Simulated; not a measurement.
# SrCGe2GaLuAu, a composed functional: a self-consistent calculation at fixed positions

Program: an electronic-structure code (development build), plane waves with its own PAW datasets. The cell is a stack of two films. It was generated, and needn't be a real material.

## Input

Lengths are in Å, energies in eV and positions fractional. Keys for the starting density, mixing and convergence are left out.

```yaml
crystal:
  lattice:
    - [6.638664, 0.100382, -0.040985]
    - [0.069489, 4.685021, -0.048645]
    - [-0.027906, -0.047847, 4.567555]
  atoms:
    - { symbol: Sr, position: [0.385328, 0.092526, 0.25709] }
    - { symbol: C, position: [0.722172, 0.986555, 0.259646] }
    - { symbol: Ge, position: [0.059137, 0.52091, 0.255397] }
    - { symbol: Ga, position: [0.727623, 0.65087, 0.253506] }
    - { symbol: Ge, position: [0.168867, 0.077288, 0.77625] }
    - { symbol: Lu, position: [0.68139, 0.073508, 0.775259] }
    - { symbol: Au, position: [0.416087, 0.575512, 0.770643] }
kpoints:
  mp_grid: { grid: [3, 4, 4], shift: [0.5, 0.0, 0.0] }
magnetization:
  spin_polarized: false
scf:
  occupations: { method: fermi_dirac }
  lower_state_search: "off"
hamiltonian:
  pseudopotentials: { kind: paw }
  xc:
    exchange: { pbe: { weight: 1.0, kappa: 0.856, mu: 0.1301 } }
    correlation: { pbe: { weight: 1.0, beta: 0.0876 } }
basis:
  ecutwfc: 420
```

## Result

- Free energy: -43542.5965 eV per cell, -6220.3709 eV per atom (its zero depends on the PAW datasets)
- Energy extrapolated to zero smearing: -43542.5435 eV per cell
- Valence electrons: 99
- k-points at the start of the run: 26
- Spin: not polarised

Electrons near each atom are the smooth valence density's integral over a sphere (radii in Å: Sr 1.40, C 1.06, Ge 1.40, Ga 1.40, Lu 1.40, Au 1.40). The spheres may overlap, only waves up to 11 Å⁻¹ are summed, and the values aren't ionic charges.

| Atom | Electrons |
|---|---|
| Sr 1 | 8.47 |
| C 2 | 4.11 |
| Ge 3 | 12.69 |
| Ga 4 | 13.04 |
| Ge 5 | 12.80 |
| Lu 6 | 23.00 |
| Au 7 | 17.85 |

Long-wave Fourier components of the smooth valence density, as its integral over the cell times exp(-iG·r), in electrons:

| h k l | d, Å | Re | Im |
|---|---|---|---|
| 1 0 0 | 6.636 | -14.7 | 6.14 |
| 0 1 0 | 4.683 | 6.57 | -0.94 |
| 0 0 1 | 4.567 | 6.02 | 14.4 |
| 1 1 0 | 3.881 | -8.85 | 9.54 |
| 1 0 -1 | 3.783 | -6.21 | 18.6 |
| 1 -1 0 | 3.773 | -1.80 | 13.0 |
| 1 0 1 | 3.741 | 2.10 | -18.1 |
| 2 0 0 | 3.318 | -14.3 | -16.8 |
| 0 1 -1 | 3.304 | -10.6 | -23.6 |
| 0 1 1 | 3.236 | 15.9 | 20.7 |
| 1 1 -1 | 2.993 | 10.2 | -31.3 |
| 1 -1 1 | 2.923 | -18.4 | 5.80 |
| 1 1 1 | 2.923 | -5.58 | 32.8 |
| 1 -1 -1 | 2.895 | 18.7 | -1.50 |

This state isn't known to be the ground state.
